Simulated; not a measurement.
# P6Sc6, a composed functional: a self-consistent calculation at fixed positions

Program: an electronic-structure code (development build), plane waves with its own PAW datasets. The cell is a slab in vacuum. It was generated, and needn't be a real material.

## Input

Lengths are in Å, energies in eV and positions fractional. Keys for the starting density, mixing and convergence are left out.

```yaml
crystal:
  lattice:
    - [3.782547, 0.0, 0.0]
    - [0.209467, -3.774699, 0.0]
    - [0.0, 0.0, 30.07237802]
  atoms:
    - { symbol: P, position: [0.179045, 0.717698, 0.28821818] }
    - { symbol: P, position: [0.60098, 0.262064, 0.38656978] }
    - { symbol: P, position: [0.190687, 0.727775, 0.46398888] }
    - { symbol: P, position: [0.781564, 0.280342, 0.54226768] }
    - { symbol: P, position: [0.215028, 0.771152, 0.62167546] }
    - { symbol: P, position: [0.774848, 0.342201, 0.71734859] }
    - { symbol: Sc, position: [0.703074, 0.369792, 0.28265141] }
    - { symbol: Sc, position: [0.280042, 0.746378, 0.38886173] }
    - { symbol: Sc, position: [0.720059, 0.252784, 0.46386826] }
    - { symbol: Sc, position: [0.246305, 0.742662, 0.54827958] }
    - { symbol: Sc, position: [0.660105, 0.273752, 0.63640662] }
    - { symbol: Sc, position: [0.181508, 0.828764, 0.71668004] }
kpoints:
  mp_grid: { grid: [5, 5, 1], shift: [0.0, 0.5, 0.0] }
magnetization:
  spin_polarized: false
scf:
  occupations: { method: gaussian, width: 0.0118 }
  lower_state_search: "off"
hamiltonian:
  pseudopotentials: { kind: paw }
  xc: { exchange: { rpw86: 0.52, slater: 0.48 }, correlation: lyp }
efield:
  axis: 3
  dipole_correction: true
basis:
  ecutwfc: 420
```

## Result

- Free energy: -17145.5299 eV per cell, -1428.7942 eV per atom (its zero depends on the PAW datasets)
- Energy extrapolated to zero smearing: -17145.5299 eV per cell
- Valence electrons: 96
- k-points at the start of the run: 13
- Spin: not polarised

Electrons near each atom are the smooth valence density's integral over a sphere (radii in Å: P 1.39, Sc 1.40). The spheres may overlap, only waves up to 11 Å⁻¹ are summed, and the values aren't ionic charges.

| Atom | Electrons |
|---|---|
| P 1 | 4.69 |
| P 2 | 4.98 |
| P 3 | 4.88 |
| P 4 | 4.74 |
| P 5 | 4.84 |
| P 6 | 4.71 |
| Sc 7 | 9.70 |
| Sc 8 | 10.15 |
| Sc 9 | 9.92 |
| Sc 10 | 9.95 |
| Sc 11 | 9.66 |
| Sc 12 | 9.61 |

Long-wave Fourier components of the smooth valence density, as the integral over the cell of the density times exp(-iG·r), in electrons:

| h k l | d, Å | Re | Im |
|---|---|---|---|
| 0 0 1 | 30.072 | -60.2 | 2.43 |
| 0 0 2 | 15.036 | -0.12 | -1.59 |
| 0 0 3 | 10.024 | 16.0 | -1.97 |
| 0 0 4 | 7.518 | 5.79 | 4.90 |
| 0 0 5 | 6.014 | -10.9 | -4.59 |
| 0 0 6 | 5.012 | -9.59 | 0.77 |
| 0 0 7 | 4.296 | 16.0 | 4.47 |
| 1 0 0 | 3.777 | -4.17 | -1.62 |
| 0 1 0 | 3.775 | -6.29 | 1.70 |
| 0 0 8 | 3.759 | 4.83 | -7.27 |
| 1 0 1 | 3.747 | 8.40 | 6.60 |
| 1 0 -1 | 3.747 | -0.12 | -2.33 |
| 0 1 1 | 3.745 | 0.34 | 5.87 |
| 0 1 -1 | 3.745 | 5.43 | -8.16 |

This state isn't known to be the ground state.
